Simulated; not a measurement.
# Hf4CuSi4, a composed functional +U: a self-consistent calculation at fixed positions

Program: an electronic-structure code (development build), plane waves with its own PAW datasets. The cell is strained, with displaced atoms. It was generated, and needn't be a real material.

## Input

Lengths are in Å, energies in eV and positions fractional. Keys for the starting density, mixing and convergence are left out.

```yaml
crystal:
  lattice:
    - [0.040507, 3.693175, 0.027481]
    - [4.898687, -1.794226, -0.038886]
    - [-1.865857, 1.766436, -8.056749]
  atoms:
    - { symbol: Hf, position: [0.146893, 0.847007, 0.630943] }
    - { symbol: Hf, position: [0.885038, 0.185886, 0.354274] }
    - { symbol: Hf, position: [0.705027, 0.365122, 0.858646] }
    - { symbol: Hf, position: [0.299017, 0.64406, 0.174382] }
    - { symbol: Cu, position: [0.033083, 0.027955, 0.060568] }
    - { symbol: Si, position: [0.342828, 0.399653, 0.660685] }
    - { symbol: Si, position: [0.706955, 0.708807, 0.373234] }
    - { symbol: Si, position: [0.372729, 0.731397, 0.855468] }
    - { symbol: Si, position: [0.549053, 0.30724, 0.154363] }
kpoints:
  mp_grid: { grid: [5, 4, 3], shift: [0.5, 0.5, 0.5] }
magnetization:
  spin_polarized: false
scf:
  occupations: { method: fermi_dirac, width: 0.0207 }
  lower_state_search: "off"
hamiltonian:
  pseudopotentials: { kind: paw }
  xc: { exchange: pbe, correlation: lda }
  hubbard:
    projectors: all-electron-ortho-atomic
    sites: [{ species: Hf, l: d, u_eff: 5.9 }]
basis:
  ecutwfc: 420
```

## Result

- Free energy: -72449.9078 eV per cell, -8049.9898 eV per atom (its zero depends on the PAW datasets)
- Energy extrapolated to zero smearing: -72449.9046 eV per cell
- Valence electrons: 139
- k-points at the start of the run: 30
- Spin: not polarised

Electrons near each atom are the smooth valence density's integral over a sphere (radii in Å: Hf 1.40, Cu 1.40, Si 1.40). The spheres may overlap, only waves up to 11 Å⁻¹ are summed, and the values aren't ionic charges.

| Atom | Electrons |
|---|---|
| Hf 1 | 23.98 |
| Hf 2 | 24.19 |
| Hf 3 | 24.30 |
| Hf 4 | 24.56 |
| Cu 5 | 19.11 |
| Si 6 | 4.15 |
| Si 7 | 4.15 |
| Si 8 | 4.19 |
| Si 9 | 4.63 |

Eigenvalues of the Hubbard occupation matrices (for one spin):

- Hf 1 5d: 0.20 0.25 0.30 0.38 0.43
- Hf 2 5d: 0.18 0.23 0.31 0.36 0.52
- Hf 3 5d: 0.22 0.26 0.32 0.39 0.49
- Hf 4 5d: 0.23 0.25 0.38 0.45 0.49

Long-wave Fourier components of the smooth valence density, as its integral over the cell times exp(-iG·r), in electrons:

| h k l | d, Å | Re | Im |
|---|---|---|---|
| 0 0 1 | 8.079 | 11.9 | -10.7 |
| 0 1 0 | 4.795 | 5.83 | -3.22 |
| 0 1 -1 | 4.596 | -9.47 | -1.99 |
| 0 0 2 | 4.040 | -13.5 | -8.23 |
| 0 1 1 | 3.772 | -13.8 | -8.89 |
| 0 1 -2 | 3.496 | -32.4 | 12.0 |
| 1 0 0 | 3.457 | 25.7 | -6.19 |
| 1 -1 1 | 3.396 | 58.7 | -7.03 |
| 1 0 1 | 3.325 | -15.6 | -5.49 |
| 1 -1 0 | 3.307 | -14.5 | -0.54 |
| 1 0 -1 | 3.049 | -1.26 | 9.17 |
| 1 -1 2 | 2.980 | 11.4 | -20.5 |
| 1 -1 -1 | 2.808 | -37.0 | 1.79 |
| 0 1 2 | 2.798 | 62.4 | -18.0 |

This state isn't known to be the ground state.
